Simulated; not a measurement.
# F6RbAgCs2, PBE: a self-consistent calculation at fixed positions

Program: an electronic-structure code (development build), plane waves with its own PAW datasets. The cell is a known structure type with other elements put in, at an estimated volume. It was generated, and needn't be a real material.

## Input

Lengths are in Å, energies in eV and positions fractional. Keys for the starting density, mixing and convergence are left out.

```yaml
crystal:
  lattice:
    - [0.0, 4.579482, 4.579482]
    - [4.579482, 0.0, 4.579482]
    - [4.579482, 4.579482, 0.0]
  atoms:
    - { symbol: F, position: [0.77, 0.23, 0.23] }
    - { symbol: F, position: [0.23, 0.77, 0.23] }
    - { symbol: F, position: [0.23, 0.77, 0.77] }
    - { symbol: F, position: [0.77, 0.23, 0.77] }
    - { symbol: F, position: [0.23, 0.23, 0.77] }
    - { symbol: F, position: [0.77, 0.77, 0.23] }
    - { symbol: Rb, position: [0.5, 0.5, 0.5] }
    - { symbol: Ag, position: [0.0, 0.0, 0.0] }
    - { symbol: Cs, position: [0.25, 0.25, 0.25] }
    - { symbol: Cs, position: [0.75, 0.75, 0.75] }
kpoints:
  mp_grid: { grid: [4, 4, 4], shift: [0.0, 0.0, 0.0] }
magnetization:
  spin_polarized: false
scf:
  occupations: { method: fermi_dirac }
  lower_state_search: "off"
hamiltonian:
  pseudopotentials: { kind: paw }
  xc: pbe
basis:
  ecutwfc: 420
```

## Result

- Free energy: -27053.5678 eV per cell, -2705.3568 eV per atom (its zero depends on the PAW datasets)
- Energy extrapolated to zero smearing: -27053.4502 eV per cell
- Valence electrons: 88
- k-points at the start of the run: 8
- Spin: not polarised

Electrons near each atom are the smooth valence density's integral over a sphere (radii in Å: F 0.96, Rb 1.40, Ag 1.40, Cs 1.40). The spheres may overlap, only waves up to 11 Å⁻¹ are summed, and the values aren't ionic charges.

| Atom | Electrons |
|---|---|
| F 1 | 6.66 |
| F 2 | 6.66 |
| F 3 | 6.66 |
| F 4 | 6.66 |
| F 5 | 6.66 |
| F 6 | 6.66 |
| Rb 7 | 7.61 |
| Ag 8 | 18.09 |
| Cs 9 | 6.69 |
| Cs 10 | 6.69 |

Long-wave Fourier components of the smooth valence density, as its integral over the cell times exp(-iG·r), in electrons:

| h k l | d, Å | Re | Im |
|---|---|---|---|
| 0 0 1 | 5.288 | 14.4 | 0.00 |
| 0 1 0 | 5.288 | 14.4 | 0.00 |
| 1 0 0 | 5.288 | 14.4 | 0.00 |
| 1 1 1 | 5.288 | 14.4 | 0.00 |
| 0 1 1 | 4.580 | 24.1 | 0.00 |
| 1 0 1 | 4.580 | 24.1 | 0.00 |
| 1 1 0 | 4.580 | 24.1 | 0.00 |
| 0 1 -1 | 3.238 | 13.9 | 0.00 |
| 1 0 -1 | 3.238 | 13.9 | 0.00 |
| 1 1 2 | 3.238 | 13.9 | 0.00 |
| 1 2 1 | 3.238 | 13.9 | 0.00 |
| 1 -1 0 | 3.238 | 13.9 | 0.00 |
| 2 1 1 | 3.238 | 13.9 | 0.00 |
| 0 1 2 | 2.761 | 6.72 | 0.00 |

This state isn't known to be the ground state.
